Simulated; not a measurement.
# YAg2Bi2, r2SCAN: a self-consistent calculation at fixed positions

Program: an electronic-structure code (development build), plane waves with its own PAW datasets. The cell is a known structure type with other elements put in, at an estimated volume. It was generated, and needn't be a real material.

## Input

Lengths are in Å, energies in eV and positions fractional. Keys for the starting density, mixing and convergence are left out.

```yaml
crystal:
  lattice:
    - [0.0, 4.592243, 0.0]
    - [4.592243, 0.0, 0.0]
    - [2.296121, 2.296121, -5.790455]
  atoms:
    - { symbol: "Y", position: [0.0, 0.0, 0.0] }
    - { symbol: Ag, position: [0.75, 0.25, 0.5] }
    - { symbol: Ag, position: [0.25, 0.75, 0.5] }
    - { symbol: Bi, position: [0.378, 0.378, 0.244] }
    - { symbol: Bi, position: [0.622, 0.622, 0.756] }
kpoints:
  mp_grid: { grid: [4, 4, 3], shift: [0.0, 0.0, 0.0] }
magnetization:
  spin_polarized: false
scf:
  occupations: { method: fermi_dirac, width: 0.0216 }
  lower_state_search: "off"
hamiltonian:
  pseudopotentials: { kind: paw }
  xc: r2scan
basis:
  ecutwfc: 500
```

## Result

- Free energy: -43889.3255 eV per cell, -8777.8651 eV per atom (its zero depends on the PAW datasets)
- Energy extrapolated to zero smearing: -43889.3233 eV per cell
- Valence electrons: 79
- k-points at the start of the run: 17
- Spin: not polarised

Electrons near each atom are the smooth valence density's integral over a sphere (radii in Å: Y 1.40, Ag 1.40, Bi 1.40). The spheres may overlap, only waves up to 11 Å⁻¹ are summed, and the values aren't ionic charges.

| Atom | Electrons |
|---|---|
| Y 1 | 8.69 |
| Ag 2 | 18.23 |
| Ag 3 | 18.23 |
| Bi 4 | 13.09 |
| Bi 5 | 13.09 |

Long-wave Fourier components of the smooth valence density, as its integral over the cell times exp(-iG·r), in electrons:

| h k l | d, Å | Re | Im |
|---|---|---|---|
| 0 0 1 | 5.790 | -24.2 | 0.00 |
| 0 1 0 | 4.269 | -8.22 | 0.00 |
| 0 1 1 | 4.269 | -8.24 | 0.00 |
| 1 0 0 | 4.269 | -8.22 | 0.00 |
| 1 0 1 | 4.269 | -8.24 | 0.00 |
| 1 1 1 | 3.247 | -3.96 | 0.00 |
| 1 -1 0 | 3.247 | -3.98 | 0.00 |
| 0 1 2 | 2.955 | 15.4 | 0.00 |
| 0 1 -1 | 2.955 | 15.4 | 0.00 |
| 1 0 2 | 2.955 | 15.4 | 0.00 |
| 1 0 -1 | 2.955 | 15.4 | 0.00 |
| 0 0 2 | 2.895 | 14.4 | 0.00 |
| 1 -1 1 | 2.832 | 29.6 | 0.00 |
| 1 1 0 | 2.832 | 29.6 | 0.00 |

This state isn't known to be the ground state.
